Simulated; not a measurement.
# Ba2Ti2O6, r2SCAN: a self-consistent calculation at fixed positions

Program: an electronic-structure code (development build), plane waves with its own PAW datasets. The cell matches entry 9015616 of the Crystallography Open Database, at 1.040 times its volume per atom.

## Input

Lengths are in Å, energies in eV and positions fractional. Keys for the starting density, mixing and convergence are left out.

```yaml
crystal:
  lattice:
    - [4.06701107, 4.05587723, 0.0]
    - [4.04478392, -4.05587723, 0.0]
    - [0.01111357, 0.01108318, 4.0558671]
  atoms:
    - { symbol: Ba, position: [0.0, 0.0, 0.0] }
    - { symbol: Ba, position: [0.5, 0.5, 0.0] }
    - { symbol: Ti, position: [0.4847, 0.0, 0.4847] }
    - { symbol: Ti, position: [0.9847, 0.5, 0.4847] }
    - { symbol: O, position: [0.0088, 0.5, 0.0183] }
    - { symbol: O, position: [0.5088, 0.0, 0.0183] }
    - { symbol: O, position: [0.26355, 0.75475, 0.5088] }
    - { symbol: O, position: [0.76355, 0.25475, 0.5088] }
    - { symbol: O, position: [0.26355, 0.24525, 0.5088] }
    - { symbol: O, position: [0.76355, 0.74525, 0.5088] }
kpoints:
  mp_grid: { grid: [3, 3, 5], shift: [0.5, 0.5, 0.0] }
magnetization:
  spin_polarized: true
scf:
  occupations: { method: fermi_dirac }
hamiltonian:
  pseudopotentials: { kind: paw }
  xc: r2scan
basis:
  ecutwfc: 500
```

## Result

- Free energy: -20367.6227 eV per cell, -2036.7623 eV per atom (its zero depends on the PAW datasets)
- Energy extrapolated to zero smearing: -20367.6227 eV per cell
- Valence electrons: 80
- k-points at the start of the run: 16
- Spin: collinear, with every site's spin moment under 0.01 μB

Electrons near each atom are the smooth valence density's integral over a sphere (radii in Å: Ba 1.40, Ti 1.40, O 0.95). The spheres may overlap, only waves up to 11 Å⁻¹ are summed, and the values aren't ionic charges.

| Atom | Electrons |
|---|---|
| Ba 1 | 7.41 |
| Ba 2 | 7.41 |
| Ti 3 | 11.68 |
| Ti 4 | 11.68 |
| O 5 | 5.73 |
| O 6 | 5.73 |
| O 7 | 5.73 |
| O 8 | 5.73 |
| O 9 | 5.73 |
| O 10 | 5.73 |

Long-wave Fourier components of the smooth valence density, as its integral over the cell times exp(-iG·r), in electrons:

| h k l | d, Å | Re | Im |
|---|---|---|---|
| 0 0 1 | 4.056 | -17.0 | -1.75 |
| 1 1 0 | 4.056 | -17.0 | -1.75 |
| 1 -1 0 | 4.056 | -17.0 | -1.75 |
| 1 1 1 | 2.872 | 11.2 | 4.76 |
| 1 -1 1 | 2.872 | 11.2 | 4.76 |
| 2 0 0 | 2.872 | 11.2 | 4.76 |
| 1 1 -1 | 2.864 | 11.2 | 0.00 |
| 1 -1 -1 | 2.864 | 11.2 | 0.00 |
| 0 2 0 | 2.864 | 11.2 | 0.00 |
| 2 0 1 | 2.348 | 14.5 | -8.39 |
| 2 0 -1 | 2.340 | 14.4 | -2.81 |
| 0 2 1 | 2.340 | 14.4 | -2.81 |
| 0 2 -1 | 2.340 | 14.4 | 2.81 |
| 0 0 2 | 2.028 | 29.9 | -0.99 |

This state isn't known to be the ground state.
